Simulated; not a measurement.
# Cu, PBE: a self-consistent calculation at fixed positions

Program: an electronic-structure code (development build), plane waves with its own PAW datasets. The system is an isolated atom, molecule or cluster in a periodic box.

## Input

Lengths are in Å, energies in eV and positions fractional. Keys for the starting density, mixing and convergence are left out.

```yaml
crystal:
  lattice:
    - [5.412308, 0.0, 0.0]
    - [0.0, 5.267618, 0.0]
    - [0.0, 0.0, 7.64853]
  atoms:
    - { symbol: Cu, position: [0.765317, 0.325849, 0.328251] }
kpoints:
  mp_grid: { grid: [1, 1, 1], shift: [0.0, 0.0, 0.0] }
magnetization:
  spin_polarized: false
scf:
  occupations: { method: fermi_dirac }
  lower_state_search: "off"
hamiltonian:
  pseudopotentials: { kind: paw }
  xc: pbe
basis:
  ecutwfc: 420
```

## Result

- Free energy: -6621.9594 eV per cell, -6621.9594 eV per atom (its zero depends on the PAW datasets)
- Energy extrapolated to zero smearing: -6621.8658 eV per cell
- Valence electrons: 19
- k-points at the start of the run: 1
- Spin: not polarised

Electrons near each atom are the smooth valence density's integral over a sphere (radii in Å: Cu 1.40). The spheres may overlap, only waves up to 11 Å⁻¹ are summed, and the values aren't ionic charges.

| Atom | Electrons |
|---|---|
| Cu 1 | 17.85 |

Long-wave Fourier components of the smooth valence density, as its integral over the cell times exp(-iG·r), in electrons:

| h k l | d, Å | Re | Im |
|---|---|---|---|
| 0 0 1 | 7.649 | -8.53 | -15.9 |
| 1 0 0 | 5.412 | 1.65 | 17.1 |
| 0 1 0 | 5.268 | -7.85 | -15.2 |
| 1 0 1 | 4.418 | 13.8 | -9.17 |
| 1 0 -1 | 4.418 | -15.3 | -6.37 |
| 0 1 1 | 4.338 | -9.33 | 13.6 |
| 0 1 -1 | 4.338 | 16.4 | 0.25 |
| 0 0 2 | 3.824 | -8.85 | 13.3 |
| 1 1 0 | 3.775 | 13.3 | -8.58 |
| 1 -1 0 | 3.775 | -14.7 | -5.87 |
| 1 1 1 | 3.385 | -13.4 | -7.41 |
| 1 1 -1 | 3.385 | 1.24 | 15.2 |
| 1 -1 1 | 3.385 | 1.70 | 15.2 |
| 1 -1 -1 | 3.385 | 11.7 | -9.83 |

This state isn't known to be the ground state.
